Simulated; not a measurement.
# Co2C2O6, r2SCAN: a self-consistent calculation at fixed positions

Program: an electronic-structure code (development build), plane waves with its own PAW datasets. The cell is strained, with displaced atoms. It was generated, and needn't be a real material.

## Input

Lengths are in Å, energies in eV and positions fractional. Keys for the starting density, mixing and convergence are left out.

```yaml
crystal:
  lattice:
    - [4.716595, 0.093189, -0.003886]
    - [-2.277593, 4.081161, -0.157236]
    - [-0.057961, -2.948486, 5.195614]
  atoms:
    - { symbol: Co, position: [0.990849, 0.024828, 0.030578] }
    - { symbol: Co, position: [0.488351, 0.98235, 0.503716] }
    - { symbol: C, position: [0.230928, 0.474489, 0.730277] }
    - { symbol: C, position: [0.732166, 0.509884, 0.269132] }
    - { symbol: O, position: [0.966107, 0.226629, 0.754511] }
    - { symbol: O, position: [0.528484, 0.525252, 0.764283] }
    - { symbol: O, position: [0.226986, 0.782994, 0.758806] }
    - { symbol: O, position: [0.019401, 0.780592, 0.251931] }
    - { symbol: O, position: [0.453414, 0.473644, 0.234095] }
    - { symbol: O, position: [0.744756, 0.253785, 0.263332] }
kpoints:
  mp_grid: { grid: [5, 5, 4], shift: [0.0, 0.5, 0.5] }
magnetization:
  spin_polarized: false
scf:
  occupations: { method: fermi_dirac }
  lower_state_search: "off"
hamiltonian:
  pseudopotentials: { kind: paw }
  xc: r2scan
basis:
  ecutwfc: 500
```

## Result

- Free energy: -14171.3135 eV per cell, -1417.1313 eV per atom (its zero depends on the PAW datasets)
- Energy extrapolated to zero smearing: -14171.1734 eV per cell
- Valence electrons: 78
- k-points at the start of the run: 50
- Spin: not polarised

Electrons near each atom are the smooth valence density's integral over a sphere (radii in Å: Co 1.39, C 1.06, O 0.95). The spheres may overlap, only waves up to 11 Å⁻¹ are summed, and the values aren't ionic charges.

| Atom | Electrons |
|---|---|
| Co 1 | 16.41 |
| Co 2 | 16.20 |
| C 3 | 5.42 |
| C 4 | 6.05 |
| O 5 | 5.90 |
| O 6 | 5.92 |
| O 7 | 5.81 |
| O 8 | 5.81 |
| O 9 | 6.06 |
| O 10 | 6.08 |

Long-wave Fourier components of the smooth valence density, as the integral over the cell of the density times exp(-iG·r), in electrons:

| h k l | d, Å | Re | Im |
|---|---|---|---|
| 0 0 1 | 5.078 | -0.04 | -2.46 |
| 0 1 -1 | 4.053 | 0.94 | -1.82 |
| 1 0 0 | 3.976 | 0.78 | -0.29 |
| 1 -1 0 | 3.854 | 0.45 | 1.95 |
| 1 0 -1 | 3.713 | 15.3 | 2.77 |
| 1 -1 1 | 3.615 | 15.7 | -1.03 |
| 0 1 0 | 3.510 | 14.9 | -0.96 |
| 0 1 -2 | 2.909 | 33.8 | 4.80 |
| 1 0 1 | 2.757 | 31.6 | -0.64 |
| 1 -1 -1 | 2.715 | 33.5 | 5.17 |
| 0 0 2 | 2.539 | -4.52 | -3.53 |
| 1 0 -2 | 2.505 | -0.33 | 3.20 |
| 1 -1 2 | 2.475 | 0.26 | -0.93 |
| 1 1 -1 | 2.413 | 15.0 | 3.43 |

This state isn't known to be the ground state. Spin polarisation was switched off, and a magnetic state may lie much lower.
